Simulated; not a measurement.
# Mn4Sc2, PBE with spin-orbit coupling: a self-consistent calculation at fixed positions

Program: an electronic-structure code (development build), plane waves with its own PAW datasets. The cell is a known structure type with other elements put in, at an estimated volume. It was generated, and needn't be a real material.

## Input

Lengths are in Å, energies in eV and positions fractional. Keys for the starting density, mixing and convergence are left out.

```yaml
crystal:
  lattice:
    - [0.0, 3.695062, 3.695062]
    - [3.695062, 0.0, 3.695062]
    - [3.695062, 3.695062, 0.0]
  atoms:
    - { symbol: Mn, position: [0.625, 0.625, 0.625], spin: 4.5, spin_axis: [0.70711, 0.70711, 0.0] }
    - { symbol: Mn, position: [0.125, 0.625, 0.625], spin: -4.5, spin_axis: [0.70711, 0.70711, 0.0] }
    - { symbol: Mn, position: [0.625, 0.625, 0.125], spin: 4.5, spin_axis: [0.70711, 0.70711, 0.0] }
    - { symbol: Mn, position: [0.625, 0.125, 0.625], spin: -4.5, spin_axis: [0.70711, 0.70711, 0.0] }
    - { symbol: Sc, position: [0.0, 0.0, 0.0] }
    - { symbol: Sc, position: [0.25, 0.25, 0.25] }
kpoints:
  mp_grid: { grid: [4, 4, 4], shift: [0.0, 0.0, 0.0] }
magnetization:
  noncollinear: true
  spin_orbit: true
scf:
  occupations: { method: gaussian, width: 0.1979 }
hamiltonian:
  pseudopotentials: { kind: paw_fr }
  xc: pbe
basis:
  ecutwfc: 420
```

## Result

- Free energy: -19867.9801 eV per cell, -3311.3300 eV per atom (its zero depends on the PAW datasets)
- Energy extrapolated to zero smearing: -19867.9052 eV per cell
- Valence electrons: 82
- k-points at the start of the run: 18
- Spin: spinor wavefunctions
- Total spin moment of the cell: about (0.0, 0.0, 0.0) μB

Electrons near each atom are the smooth valence density's integral over a sphere (radii in Å: Mn 1.40, Sc 1.40). The spheres may overlap, only waves up to 11 Å⁻¹ are summed, and the values aren't ionic charges. The spin moments are the program's own, under a smooth weight round each atom that overlaps its neighbours', so an atom can show some of a neighbour's spin and they needn't add up to the total.

| Atom | Electrons | Spin moment (x, y, z), μB |
|---|---|---|
| Mn 1 | 14.46 | 1.69, 1.69, -0.03 |
| Mn 2 | 14.46 | -1.69, -1.69, 0.00 |
| Mn 3 | 14.46 | 1.69, 1.69, 0.03 |
| Mn 4 | 14.46 | -1.69, -1.69, 0.00 |
| Sc 5 | 9.52 | 0.00, 0.00, 0.00 |
| Sc 6 | 9.52 | 0.00, 0.00, 0.00 |

Long-wave Fourier components of the smooth valence density, as the integral over the cell of the density times exp(-iG·r), in electrons:

| h k l | d, Å | Re | Im |
|---|---|---|---|
| 0 0 1 | 4.267 | -9.37 | 9.37 |
| 0 1 0 | 4.267 | -9.37 | 9.37 |
| 1 0 0 | 4.267 | -9.37 | 9.37 |
| 1 1 1 | 4.267 | -9.37 | -9.37 |
| 0 1 -1 | 2.613 | 11.0 | 0.00 |
| 1 0 -1 | 2.613 | 11.0 | 0.00 |
| 1 1 2 | 2.613 | 11.1 | 0.00 |
| 1 2 1 | 2.613 | 11.0 | 0.00 |
| 1 -1 0 | 2.613 | 11.1 | 0.00 |
| 2 1 1 | 2.613 | 11.0 | 0.00 |
| 0 1 2 | 2.228 | 16.3 | 16.3 |
| 0 2 1 | 2.228 | 16.3 | 16.3 |
| 1 0 2 | 2.228 | 16.3 | 16.3 |
| 1 1 -1 | 2.228 | 16.4 | -16.4 |

This state isn't known to be the ground state.
